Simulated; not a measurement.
# Ge4Zr2, a composed functional: a self-consistent calculation at fixed positions

Program: an electronic-structure code (development build), plane waves with its own PAW datasets. The cell is disordered. It was generated, and needn't be a real material.

## Input

Lengths are in Å, energies in eV and positions fractional. Keys for the starting density, mixing and convergence are left out.

```yaml
crystal:
  lattice:
    - [4.55132, -0.397209, 0.951053]
    - [-0.99074, 3.98783, -0.495874]
    - [0.184783, 0.22463, 5.691296]
  atoms:
    - { symbol: Ge, position: [0.121898, 0.752753, 0.845432] }
    - { symbol: Ge, position: [0.178714, 0.796749, 0.434161] }
    - { symbol: Ge, position: [0.167751, 0.29257, 0.623532] }
    - { symbol: Ge, position: [0.751779, 0.569625, 0.253876] }
    - { symbol: Zr, position: [0.656102, 0.953466, 0.943155] }
    - { symbol: Zr, position: [0.1976, 0.284931, 0.15025] }
kpoints:
  mp_grid: { grid: [4, 5, 3], shift: [0.5, 0.5, 0.5] }
magnetization:
  spin_polarized: false
scf:
  occupations: { method: fermi_dirac }
  lower_state_search: "off"
hamiltonian:
  pseudopotentials: { kind: paw }
  xc: { exchange: { pbe: 0.69, rpbe: 0.31 }, correlation: pbe }
basis:
  ecutwfc: 420
```

## Result

- Free energy: -25554.7585 eV per cell, -4259.1264 eV per atom (its zero depends on the PAW datasets)
- Energy extrapolated to zero smearing: -25554.6963 eV per cell
- Valence electrons: 80
- k-points at the start of the run: 30
- Spin: not polarised

Electrons near each atom are the smooth valence density's integral over a sphere (radii in Å: Ge 1.40, Zr 1.40). The spheres may overlap, only waves up to 11 Å⁻¹ are summed, and the values aren't ionic charges.

| Atom | Electrons |
|---|---|
| Ge 1 | 13.83 |
| Ge 2 | 13.65 |
| Ge 3 | 13.60 |
| Ge 4 | 13.36 |
| Zr 5 | 10.48 |
| Zr 6 | 10.63 |

Long-wave Fourier components of the smooth valence density, as its integral over the cell times exp(-iG·r), in electrons:

| h k l | d, Å | Re | Im |
|---|---|---|---|
| 0 0 1 | 5.543 | 1.20 | -2.90 |
| 1 0 0 | 4.286 | 17.0 | -17.7 |
| 0 1 0 | 3.892 | -3.81 | 10.2 |
| 1 0 1 | 3.810 | 5.61 | 17.7 |
| 1 -1 0 | 3.515 | 0.88 | -6.57 |
| 1 -1 1 | 3.256 | -11.0 | -2.01 |
| 0 1 -1 | 3.203 | 3.68 | -7.71 |
| 0 1 1 | 3.168 | 5.39 | 11.2 |
| 1 0 -1 | 3.085 | -16.8 | 6.82 |
| 0 0 2 | 2.772 | -3.78 | 5.05 |
| 1 -1 -1 | 2.745 | 8.49 | 9.79 |
| 1 0 2 | 2.596 | -5.92 | -6.43 |
| 1 1 0 | 2.501 | -5.62 | -0.04 |
| 1 -1 2 | 2.406 | 8.03 | -11.5 |

This state isn't known to be the ground state.
